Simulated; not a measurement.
# Rh4Nd2, PBEsol: a self-consistent calculation at fixed positions

Program: an electronic-structure code (development build), plane waves with its own PAW datasets. The cell is a known structure type with other elements put in, at an estimated volume. It was generated, and needn't be a real material.

## Input

Lengths are in Å, energies in eV and positions fractional. Keys for the starting density, mixing and convergence are left out.

```yaml
crystal:
  lattice:
    - [0.0, 3.904512, 3.904512]
    - [3.904512, 0.0, 3.904512]
    - [3.904512, 3.904512, 0.0]
  atoms:
    - { symbol: Rh, position: [0.625, 0.625, 0.625] }
    - { symbol: Rh, position: [0.125, 0.625, 0.625] }
    - { symbol: Rh, position: [0.625, 0.625, 0.125] }
    - { symbol: Rh, position: [0.625, 0.125, 0.625] }
    - { symbol: Nd, position: [0.0, 0.0, 0.0] }
    - { symbol: Nd, position: [0.25, 0.25, 0.25] }
kpoints:
  mp_grid: { grid: [4, 4, 4], shift: [0.0, 0.0, 0.0] }
magnetization:
  spin_polarized: false
scf:
  occupations: { method: fermi_dirac }
  lower_state_search: "off"
hamiltonian:
  pseudopotentials: { kind: paw }
  xc: pbesol
basis:
  ecutwfc: 420
```

## Result

- Free energy: -39826.7982 eV per cell, -6637.7997 eV per atom (its zero depends on the PAW datasets)
- Energy extrapolated to zero smearing: -39826.2332 eV per cell
- Valence electrons: 96
- k-points at the start of the run: 8
- Spin: not polarised

Electrons near each atom are the smooth valence density's integral over a sphere (radii in Å: Rh 1.40, Nd 1.40). The spheres may overlap, only waves up to 11 Å⁻¹ are summed, and the values aren't ionic charges.

| Atom | Electrons |
|---|---|
| Rh 1 | 16.16 |
| Rh 2 | 16.16 |
| Rh 3 | 16.16 |
| Rh 4 | 16.16 |
| Nd 5 | 11.54 |
| Nd 6 | 11.54 |

Long-wave Fourier components of the smooth valence density, as the integral over the cell of the density times exp(-iG·r), in electrons:

| h k l | d, Å | Re | Im |
|---|---|---|---|
| 0 0 1 | 4.508 | -9.78 | 9.78 |
| 0 1 0 | 4.508 | -9.78 | 9.78 |
| 1 0 0 | 4.508 | -9.78 | 9.78 |
| 1 1 1 | 4.508 | -9.78 | -9.78 |
| 0 1 -1 | 2.761 | 11.5 | 0.00 |
| 1 0 -1 | 2.761 | 11.5 | 0.00 |
| 1 1 2 | 2.761 | 11.5 | 0.00 |
| 1 -1 0 | 2.761 | 11.5 | 0.00 |
| 1 2 1 | 2.761 | 11.5 | 0.00 |
| 2 1 1 | 2.761 | 11.5 | 0.00 |
| 0 1 2 | 2.354 | 16.3 | 16.3 |
| 0 2 1 | 2.354 | 16.3 | 16.3 |
| 1 0 2 | 2.354 | 16.3 | 16.3 |
| 1 1 -1 | 2.354 | 16.3 | -16.3 |

This state isn't known to be the ground state. Spin polarisation was switched off, and a magnetic state may lie much lower.
